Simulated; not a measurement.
# MnO6MoBa2, RPBE: a self-consistent calculation at fixed positions

Program: an electronic-structure code (development build), plane waves with its own PAW datasets. The cell matches entry 1533568 of the Crystallography Open Database, at 1.002 times its volume per atom.

## Input

Lengths are in Å, energies in eV and positions fractional. Keys for the starting density, mixing and convergence are left out.

```yaml
crystal:
  lattice:
    - [0.0, 4.086324, 4.086324]
    - [4.086324, 0.0, 4.086324]
    - [4.086324, 4.086324, 0.0]
  atoms:
    - { symbol: Mn, position: [0.0, 0.0, 0.0] }
    - { symbol: O, position: [0.7357, 0.2643, 0.2643] }
    - { symbol: O, position: [0.2643, 0.7357, 0.2643] }
    - { symbol: O, position: [0.2643, 0.7357, 0.7357] }
    - { symbol: O, position: [0.7357, 0.2643, 0.7357] }
    - { symbol: O, position: [0.2643, 0.2643, 0.7357] }
    - { symbol: O, position: [0.7357, 0.7357, 0.2643] }
    - { symbol: Mo, position: [0.5, 0.5, 0.5] }
    - { symbol: Ba, position: [0.25, 0.25, 0.25] }
    - { symbol: Ba, position: [0.75, 0.75, 0.75] }
kpoints:
  mp_grid: { grid: [4, 4, 4], shift: [0.0, 0.0, 0.0] }
magnetization:
  spin_polarized: false
scf:
  occupations: { method: cold, width: 0.1085 }
  lower_state_search: "off"
hamiltonian:
  pseudopotentials: { kind: paw }
  xc: rpbe
basis:
  ecutwfc: 420
```

## Result

- Free energy: -24206.6669 eV per cell, -2420.6667 eV per atom (its zero depends on the PAW datasets)
- Energy extrapolated to zero smearing: -24206.6657 eV per cell
- Valence electrons: 85
- k-points at the start of the run: 8
- Spin: not polarised

Electrons near each atom are the smooth valence density's integral over a sphere (radii in Å: Mn 1.40, O 0.95, Mo 1.40, Ba 1.40). The spheres may overlap, only waves up to 11 Å⁻¹ are summed, and the values aren't ionic charges.

| Atom | Electrons |
|---|---|
| Mn 1 | 14.32 |
| O 2 | 5.70 |
| O 3 | 5.70 |
| O 4 | 5.70 |
| O 5 | 5.70 |
| O 6 | 5.70 |
| O 7 | 5.70 |
| Mo 8 | 13.75 |
| Ba 9 | 7.40 |
| Ba 10 | 7.40 |

Long-wave Fourier components of the smooth valence density, as its integral over the cell times exp(-iG·r), in electrons:

| h k l | d, Å | Re | Im |
|---|---|---|---|
| 0 1 0 | 4.718 | -0.81 | 0.00 |
| 1 0 0 | 4.718 | -0.81 | 0.00 |
| 1 1 1 | 4.718 | -0.81 | 0.00 |
| 0 0 1 | 4.718 | -0.81 | 0.00 |
| 0 1 1 | 4.086 | 21.4 | 0.00 |
| 1 0 1 | 4.086 | 21.4 | 0.00 |
| 1 1 0 | 4.086 | 21.4 | 0.00 |
| 1 2 1 | 2.889 | 15.2 | 0.00 |
| 1 -1 0 | 2.889 | 15.2 | 0.00 |
| 2 1 1 | 2.889 | 15.2 | 0.00 |
| 0 1 -1 | 2.889 | 15.2 | 0.00 |
| 1 0 -1 | 2.889 | 15.2 | 0.00 |
| 1 1 2 | 2.889 | 15.2 | 0.00 |
| 0 1 2 | 2.464 | 3.75 | 0.00 |

This state isn't known to be the ground state.
